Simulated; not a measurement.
# Ru4Si4Gd, PBE: a self-consistent calculation at fixed positions

Program: an electronic-structure code (development build), plane waves with its own PAW datasets. The cell is a crystal's, with a point defect. It was generated, and needn't be a real material.

## Input

Lengths are in Å, energies in eV and positions fractional. Keys for the starting density, mixing and convergence are left out.

```yaml
crystal:
  lattice:
    - [-0.066545, 7.856422, 0.04295]
    - [3.941506, -0.033272, -0.051355]
    - [2.019542, 1.920111, -5.0955]
  atoms:
    - { symbol: Ru, position: [0.372021, 0.273341, 0.484129] }
    - { symbol: Ru, position: [0.874476, 0.271861, 0.500831] }
    - { symbol: Ru, position: [0.129684, 0.740129, 0.502887] }
    - { symbol: Ru, position: [0.621901, 0.749414, 0.493931] }
    - { symbol: Si, position: [0.190391, 0.366993, 0.270136] }
    - { symbol: Si, position: [0.691146, 0.382248, 0.26817] }
    - { symbol: Si, position: [0.316191, 0.618367, 0.741917] }
    - { symbol: Si, position: [0.810855, 0.63283, 0.737768] }
    - { symbol: Gd, position: [0.503606, 0.981771, 0.002492] }
kpoints:
  mp_grid: { grid: [3, 5, 4], shift: [0.5, 0.0, 0.5] }
magnetization:
  spin_polarized: false
scf:
  occupations: { method: fermi_dirac }
  lower_state_search: "off"
hamiltonian:
  pseudopotentials: { kind: paw }
  xc: pbe
basis:
  ecutwfc: 420
```

## Result

- Free energy: -35385.9266 eV per cell, -3931.7696 eV per atom (its zero depends on the PAW datasets)
- Energy extrapolated to zero smearing: -35385.4372 eV per cell
- Valence electrons: 98
- k-points at the start of the run: 30
- Spin: not polarised

Electrons near each atom are the smooth valence density's integral over a sphere (radii in Å: Ru 1.40, Si 1.40, Gd 1.40). The spheres may overlap, only waves up to 11 Å⁻¹ are summed, and the values aren't ionic charges.

| Atom | Electrons |
|---|---|
| Ru 1 | 15.75 |
| Ru 2 | 15.62 |
| Ru 3 | 15.62 |
| Ru 4 | 15.71 |
| Si 5 | 4.35 |
| Si 6 | 4.22 |
| Si 7 | 4.06 |
| Si 8 | 4.05 |
| Gd 9 | 15.90 |

Long-wave Fourier components of the smooth valence density, as its integral over the cell times exp(-iG·r), in electrons:

| h k l | d, Å | Re | Im |
|---|---|---|---|
| 1 0 0 | 7.353 | -16.5 | -0.24 |
| 1 0 1 | 5.103 | -14.7 | 2.50 |
| 0 0 1 | 5.079 | -39.6 | -1.74 |
| 0 1 1 | 3.706 | 11.0 | 1.26 |
| 2 0 0 | 3.676 | 6.66 | -0.41 |
| 2 0 1 | 3.650 | 9.65 | -0.47 |
| 0 1 0 | 3.642 | 3.48 | 1.61 |
| 1 0 -1 | 3.625 | -11.3 | -0.68 |
| 1 -1 0 | 3.477 | -11.9 | 2.74 |
| 1 1 1 | 3.458 | -11.2 | 0.28 |
| 1 -1 -1 | 3.178 | -9.93 | 1.59 |
| 1 1 0 | 3.086 | -10.7 | -1.01 |
| 2 -1 0 | 2.805 | -22.6 | -3.91 |
| 2 1 1 | 2.759 | -22.4 | 1.01 |

This state isn't known to be the ground state.
